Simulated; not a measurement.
# InAg2Pr, r2SCAN: a self-consistent calculation at fixed positions

Program: an electronic-structure code (development build), plane waves with its own PAW datasets. The cell is a known structure type with other elements put in, then strained and with its atoms displaced. It was generated, and needn't be a real material.

## Input

Lengths are in Å, energies in eV and positions fractional. Keys for the starting density, mixing and convergence are left out.

```yaml
crystal:
  lattice:
    - [0.076375, 3.414887, 3.317895]
    - [3.489118, -0.019912, 3.414182]
    - [3.520061, 3.542118, -0.050855]
  atoms:
    - { symbol: In, position: [0.491487, 0.489004, 0.505315] }
    - { symbol: Ag, position: [0.256244, 0.262095, 0.224426] }
    - { symbol: Ag, position: [0.75098, 0.757169, 0.745386] }
    - { symbol: Pr, position: [0.004113, 0.008959, 0.006156] }
kpoints:
  mp_grid: { grid: [5, 5, 5], shift: [0.0, 0.0, 0.0] }
magnetization:
  spin_polarized: true
scf:
  occupations: { method: fermi_dirac }
hamiltonian:
  pseudopotentials: { kind: paw }
  xc: r2scan
basis:
  ecutwfc: 500
```

## Result

- Free energy: -27769.5837 eV per cell, -6942.3959 eV per atom (its zero depends on the PAW datasets)
- Energy extrapolated to zero smearing: -27769.5411 eV per cell
- Valence electrons: 64
- k-points at the start of the run: 63
- Spin: collinear
- Total spin moment of the cell: about 2.2 μB

Electrons near each atom are the smooth valence density's integral over a sphere (radii in Å: In 1.40, Ag 1.40, Pr 1.40). The spheres may overlap, only waves up to 11 Å⁻¹ are summed, and the values aren't ionic charges. The spin moments are the program's own, from other spheres that don't overlap.

| Atom | Electrons | Spin moment, μB |
|---|---|---|
| In 1 | 11.56 | 0.00 |
| Ag 2 | 18.23 | 0.01 |
| Ag 3 | 18.22 | 0.01 |
| Pr 4 | 10.54 | 2.09 |

Long-wave Fourier components of the smooth valence density, as its integral over the cell times exp(-iG·r), in electrons:

| h k l | d, Å | Re | Im |
|---|---|---|---|
| 0 0 1 | 4.060 | 0.43 | 0.19 |
| 0 1 0 | 4.015 | -2.01 | -1.06 |
| 1 1 1 | 3.981 | -2.61 | -1.79 |
| 1 0 0 | 3.866 | -2.10 | -0.68 |
| 1 0 1 | 3.485 | -12.5 | -2.28 |
| 0 1 1 | 3.465 | -12.5 | -1.30 |
| 1 1 0 | 3.389 | -12.5 | 2.76 |
| 1 1 2 | 2.496 | 31.7 | 1.99 |
| 0 1 -1 | 2.484 | 31.4 | -2.76 |
| 1 2 1 | 2.440 | 31.0 | -0.76 |
| 1 -1 0 | 2.420 | 30.9 | 0.81 |
| 1 0 -1 | 2.406 | 30.4 | -1.87 |
| 2 1 1 | 2.379 | 30.1 | 0.07 |
| 1 0 2 | 2.136 | -4.29 | -0.59 |

This state isn't known to be the ground state. An open f shell has many self-consistent states, and a run often ends in a higher one.
